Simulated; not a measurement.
# Ru2Si2CeCsClO3, a composed functional: a self-consistent calculation at fixed positions

Program: an electronic-structure code (development build), plane waves with its own PAW datasets. The cell is a stack of two films. It was generated, and needn't be a real material.

## Input

Lengths are in Å, energies in eV and positions fractional. Keys for the starting density, mixing and convergence are left out.

```yaml
crystal:
  lattice:
    - [4.445627, -0.032945, 0.026397]
    - [0.108596, -4.55498, -0.056606]
    - [0.061529, 0.133027, 10.601254]
  atoms:
    - { symbol: Ru, position: [0.962656, 0.705389, 0.054055] }
    - { symbol: Ru, position: [0.478435, 0.184237, 0.057664] }
    - { symbol: Si, position: [0.486109, 0.704577, 0.387006] }
    - { symbol: Si, position: [0.455802, 0.712292, 0.15301] }
    - { symbol: Ce, position: [0.967411, 0.197601, 0.265203] }
    - { symbol: Cs, position: [0.88978, 0.872697, 0.591808] }
    - { symbol: Cl, position: [0.373254, 0.342769, 0.816242] }
    - { symbol: O, position: [0.057308, 0.396359, 0.855647] }
    - { symbol: O, position: [0.407337, 0.376106, 0.657683] }
    - { symbol: O, position: [0.431607, 0.044684, 0.844218] }
kpoints:
  mp_grid: { grid: [4, 4, 2], shift: [0.0, 0.5, 0.0] }
magnetization:
  spin_polarized: false
scf:
  occupations: { method: fermi_dirac, width: 0.0144 }
  lower_state_search: "off"
hamiltonian:
  pseudopotentials: { kind: paw }
  xc: { exchange: rpw86, correlation: pbe }
basis:
  ecutwfc: 420
```

## Result

- Free energy: -28303.0820 eV per cell, -2830.3082 eV per atom (its zero depends on the PAW datasets)
- Energy extrapolated to zero smearing: -28303.0756 eV per cell
- Valence electrons: 86
- k-points at the start of the run: 16
- Spin: not polarised

Electrons near each atom are the smooth valence density's integral over a sphere (radii in Å: Ru 1.40, Si 1.40, Ce 1.40, Cs 1.40, Cl 1.28, O 0.95). The spheres may overlap, only waves up to 11 Å⁻¹ are summed, and the values aren't ionic charges.

| Atom | Electrons |
|---|---|
| Ru 1 | 14.91 |
| Ru 2 | 14.98 |
| Si 3 | 3.09 |
| Si 4 | 3.65 |
| Ce 5 | 9.24 |
| Cs 6 | 6.70 |
| Cl 7 | 8.83 |
| O 8 | 5.89 |
| O 9 | 5.60 |
| O 10 | 6.00 |

Long-wave Fourier components of the smooth valence density, as its integral over the cell times exp(-iG·r), in electrons:

| h k l | d, Å | Re | Im |
|---|---|---|---|
| 0 0 1 | 10.598 | 26.5 | -2.02 |
| 0 0 2 | 5.299 | 4.88 | -12.2 |
| 0 1 0 | 4.553 | 0.94 | -10.6 |
| 1 0 0 | 4.443 | -1.08 | -5.02 |
| 0 1 -1 | 4.222 | -4.82 | 0.36 |
| 0 1 1 | 4.146 | 4.40 | -9.07 |
| 1 0 1 | 4.116 | 6.07 | -11.7 |
| 1 0 -1 | 4.080 | -9.73 | 4.23 |
| 0 0 3 | 3.533 | 4.22 | -8.98 |
| 0 1 -2 | 3.497 | -4.34 | 12.6 |
| 1 0 2 | 3.426 | 5.40 | 5.45 |
| 0 1 2 | 3.411 | 8.66 | 10.1 |
| 1 0 -2 | 3.384 | -5.06 | 3.99 |
| 1 1 0 | 3.231 | -15.0 | 20.4 |

This state isn't known to be the ground state.
